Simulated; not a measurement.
# Ge4La3Pd4, a composed functional: a self-consistent calculation at fixed positions

Program: an electronic-structure code (development build), plane waves with its own PAW datasets. The cell is a known structure type with other elements put in, at an estimated volume. It was generated, and needn't be a real material.

## Input

Lengths are in Å, energies in eV and positions fractional. Keys for the starting density, mixing and convergence are left out.

```yaml
crystal:
  lattice:
    - [0.0, 7.230599, 0.0]
    - [4.275458, 0.0, 0.0]
    - [2.137729, 3.615299, -7.15275]
  atoms:
    - { symbol: Ge, position: [0.213, 0.213, 0.574] }
    - { symbol: Ge, position: [0.787, 0.787, 0.426] }
    - { symbol: La, position: [0.374, 0.874, 0.252] }
    - { symbol: La, position: [0.626, 0.126, 0.748] }
    - { symbol: Ge, position: [0.687, 0.5, 0.0] }
    - { symbol: Ge, position: [0.313, 0.5, 0.0] }
    - { symbol: Pd, position: [0.377, 0.672, 0.656] }
    - { symbol: Pd, position: [0.967, 0.672, 0.656] }
    - { symbol: Pd, position: [0.623, 0.328, 0.344] }
    - { symbol: Pd, position: [0.033, 0.328, 0.344] }
    - { symbol: La, position: [0.0, 0.0, 0.0] }
kpoints:
  mp_grid: { grid: [3, 5, 3], shift: [0.0, 0.5, 0.5] }
magnetization:
  spin_polarized: false
scf:
  occupations: { method: fermi_dirac }
  lower_state_search: "off"
hamiltonian:
  pseudopotentials: { kind: paw }
  xc: { exchange: r2scan, correlation: pbe }
basis:
  ecutwfc: 500
```

## Result

- Free energy: -63952.2506 eV per cell, -5813.8410 eV per atom (its zero depends on the PAW datasets)
- Energy extrapolated to zero smearing: -63952.1350 eV per cell
- Valence electrons: 161
- k-points at the start of the run: 16
- Spin: not polarised

Electrons near each atom are the smooth valence density's integral over a sphere (radii in Å: Ge 1.40, La 1.40, Pd 1.40). The spheres may overlap, only waves up to 11 Å⁻¹ are summed, and the values aren't ionic charges.

| Atom | Electrons |
|---|---|
| Ge 1 | 13.10 |
| Ge 2 | 13.10 |
| La 3 | 8.31 |
| La 4 | 8.31 |
| Ge 5 | 13.21 |
| Ge 6 | 13.21 |
| Pd 7 | 17.37 |
| Pd 8 | 17.37 |
| Pd 9 | 17.37 |
| Pd 10 | 17.37 |
| La 11 | 8.22 |

Long-wave Fourier components of the smooth valence density, as its integral over the cell times exp(-iG·r), in electrons:

| h k l | d, Å | Re | Im |
|---|---|---|---|
| 0 0 1 | 7.153 | -25.4 | 0.00 |
| 1 0 0 | 6.453 | 1.05 | 0.00 |
| 1 0 1 | 6.453 | 1.05 | 0.00 |
| 0 1 0 | 4.096 | -29.4 | 0.00 |
| 0 1 1 | 4.096 | -29.4 | 0.00 |
| 1 0 2 | 3.981 | -24.0 | 0.00 |
| 1 0 -1 | 3.981 | -24.0 | 0.00 |
| 1 1 1 | 3.680 | 9.49 | 0.00 |
| 1 -1 0 | 3.680 | 9.49 | 0.00 |
| 2 0 1 | 3.615 | -22.9 | 0.00 |
| 0 0 2 | 3.576 | 8.70 | 0.00 |
| 1 1 0 | 3.272 | 2.10 | 0.00 |
| 1 -1 -1 | 3.272 | 2.10 | 0.00 |
| 1 -1 1 | 3.272 | 2.10 | 0.00 |

This state isn't known to be the ground state.
